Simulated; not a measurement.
# SiBe, PBEsol: a self-consistent calculation at fixed positions

Program: an electronic-structure code (development build), plane waves with its own PAW datasets. The system is an isolated atom, molecule or cluster in a periodic box.

## Input

Lengths are in Å, energies in eV and positions fractional. Keys for the starting density, mixing and convergence are left out.

```yaml
crystal:
  lattice:
    - [9.73753, 0.0, 0.0]
    - [0.0, 9.73753, 0.0]
    - [0.0, 0.0, 9.73753]
  atoms:
    - { symbol: Si, position: [0.5, 0.5, 0.398743539], spin: 1.0 }
    - { symbol: Be, position: [0.5, 0.5, 0.601256461], spin: 1.0 }
kpoints:
  mp_grid: { grid: [1, 1, 1], shift: [0.0, 0.0, 0.0] }
magnetization:
  spin_polarized: true
scf:
  occupations: { method: methfessel_paxton, width: 0.0183 }
hamiltonian:
  pseudopotentials: { kind: paw }
  xc: pbesol
basis:
  ecutwfc: 420
```

## Result

- Free energy: -704.8095 eV per cell, -352.4048 eV per atom (its zero depends on the PAW datasets)
- Energy extrapolated to zero smearing: -704.8095 eV per cell
- Valence electrons: 6
- k-points at the start of the run: 1
- Spin: collinear
- Total spin moment of the cell: about 2.0 μB

Electrons near each atom are the smooth valence density's integral over a sphere (radii in Å: Si 1.40, Be 1.31). The spheres may overlap, only waves up to 11 Å⁻¹ are summed, and the values aren't ionic charges. The spin moments are the program's own, from other spheres that don't overlap.

| Atom | Electrons | Spin moment, μB |
|---|---|---|
| Si 1 | 2.90 | 0.26 |
| Be 2 | 1.48 | 0.11 |

Long-wave Fourier components of the smooth valence density, as its integral over the cell times exp(-iG·r), in electrons:

| h k l | d, Å | Re | Im |
|---|---|---|---|
| 0 0 1 | 9.738 | -4.33 | -1.24 |
| 0 1 0 | 9.738 | -5.22 | 0.00 |
| 1 0 0 | 9.738 | -5.22 | 0.00 |
| 0 1 1 | 6.886 | 3.78 | 1.10 |
| 0 1 -1 | 6.886 | 3.78 | -1.10 |
| 1 0 1 | 6.886 | 3.78 | 1.10 |
| 1 0 -1 | 6.886 | 3.78 | -1.10 |
| 1 1 0 | 6.886 | 4.55 | 0.00 |
| 1 -1 0 | 6.886 | 4.55 | 0.00 |
| 1 1 1 | 5.622 | -3.30 | -0.98 |
| 1 1 -1 | 5.622 | -3.30 | 0.98 |
| 1 -1 1 | 5.622 | -3.30 | -0.98 |
| 1 -1 -1 | 5.622 | -3.30 | 0.98 |
| 0 0 2 | 4.869 | 1.36 | 1.23 |

This state isn't known to be the ground state.
